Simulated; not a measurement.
# Ta4Se4Te4Ga, LDA: a self-consistent calculation at fixed positions

Program: an electronic-structure code (development build), plane waves with its own PAW datasets. The cell is a crystal's, with a point defect. It was generated, and needn't be a real material.

## Input

Lengths are in Å, energies in eV and positions fractional. Keys for the starting density, mixing and convergence are left out.

```yaml
crystal:
  lattice:
    - [0.012847, 5.148201, 5.419516]
    - [5.331798, -0.010585, 5.442948]
    - [5.412717, 5.252552, -0.091504]
  atoms:
    - { symbol: Ta, position: [0.581122, 0.602036, 0.614182] }
    - { symbol: Ta, position: [0.210804, 0.619199, 0.591407] }
    - { symbol: Ta, position: [0.58017, 0.619535, 0.225218] }
    - { symbol: Se, position: [0.590307, 0.209804, 0.603714] }
    - { symbol: Te, position: [0.864506, 0.866526, 0.859408] }
    - { symbol: Te, position: [0.427181, 0.849269, 0.873736] }
    - { symbol: Te, position: [0.865902, 0.838674, 0.408467] }
    - { symbol: Te, position: [0.841285, 0.403194, 0.896985] }
    - { symbol: Se, position: [0.381061, 0.372304, 0.3243] }
    - { symbol: Ta, position: [0.922869, 0.335152, 0.379067] }
    - { symbol: Se, position: [0.371036, 0.365469, 0.923048] }
    - { symbol: Se, position: [0.333261, 0.914271, 0.382181] }
    - { symbol: Ga, position: [0.013902, 0.994341, 0.997509] }
kpoints:
  mp_grid: { grid: [3, 3, 3], shift: [0.0, 0.0, 0.0] }
magnetization:
  spin_polarized: false
scf:
  occupations: { method: fermi_dirac }
  lower_state_search: "off"
hamiltonian:
  pseudopotentials: { kind: paw }
  xc: lda
total_charge: 1
basis:
  ecutwfc: 420
```

## Result

- Free energy: -91290.7759 eV per cell, -7022.3674 eV per atom (its zero depends on the PAW datasets)
- Energy extrapolated to zero smearing: -91290.6317 eV per cell
- Valence electrons: 192
- k-points at the start of the run: 14
- Spin: not polarised

Electrons near each atom are the smooth valence density's integral over a sphere (radii in Å: Ta 1.40, Se 1.40, Te 1.40, Ga 1.40). The spheres may overlap, only waves up to 11 Å⁻¹ are summed, and the values aren't ionic charges.

| Atom | Electrons |
|---|---|
| Ta 1 | 11.38 |
| Ta 2 | 11.30 |
| Ta 3 | 11.40 |
| Se 4 | 15.03 |
| Te 5 | 14.17 |
| Te 6 | 14.26 |
| Te 7 | 14.17 |
| Te 8 | 14.18 |
| Se 9 | 14.94 |
| Ta 10 | 10.99 |
| Se 11 | 15.02 |
| Se 12 | 15.34 |
| Ga 13 | 12.22 |

Long-wave Fourier components of the smooth valence density, as its integral over the cell times exp(-iG·r), in electrons:

| h k l | d, Å | Re | Im |
|---|---|---|---|
| 0 0 1 | 6.280 | -9.66 | 9.23 |
| 0 1 0 | 6.154 | -8.78 | 10.1 |
| 1 1 1 | 6.140 | -12.4 | -7.66 |
| 1 0 0 | 6.116 | -21.6 | 5.23 |
| 1 1 0 | 5.476 | 19.9 | 5.62 |
| 0 1 1 | 5.365 | 4.98 | -1.64 |
| 1 0 1 | 5.204 | 3.25 | 0.43 |
| 1 0 -1 | 3.856 | 23.4 | 2.47 |
| 0 1 -1 | 3.813 | 7.27 | -4.70 |
| 1 2 1 | 3.809 | 7.12 | 1.14 |
| 1 1 2 | 3.769 | 18.5 | -8.17 |
| 2 1 1 | 3.733 | 25.0 | 4.17 |
| 1 -1 0 | 3.703 | 18.8 | -5.95 |
| 1 1 -1 | 3.317 | 11.2 | -11.6 |

This state isn't known to be the ground state.
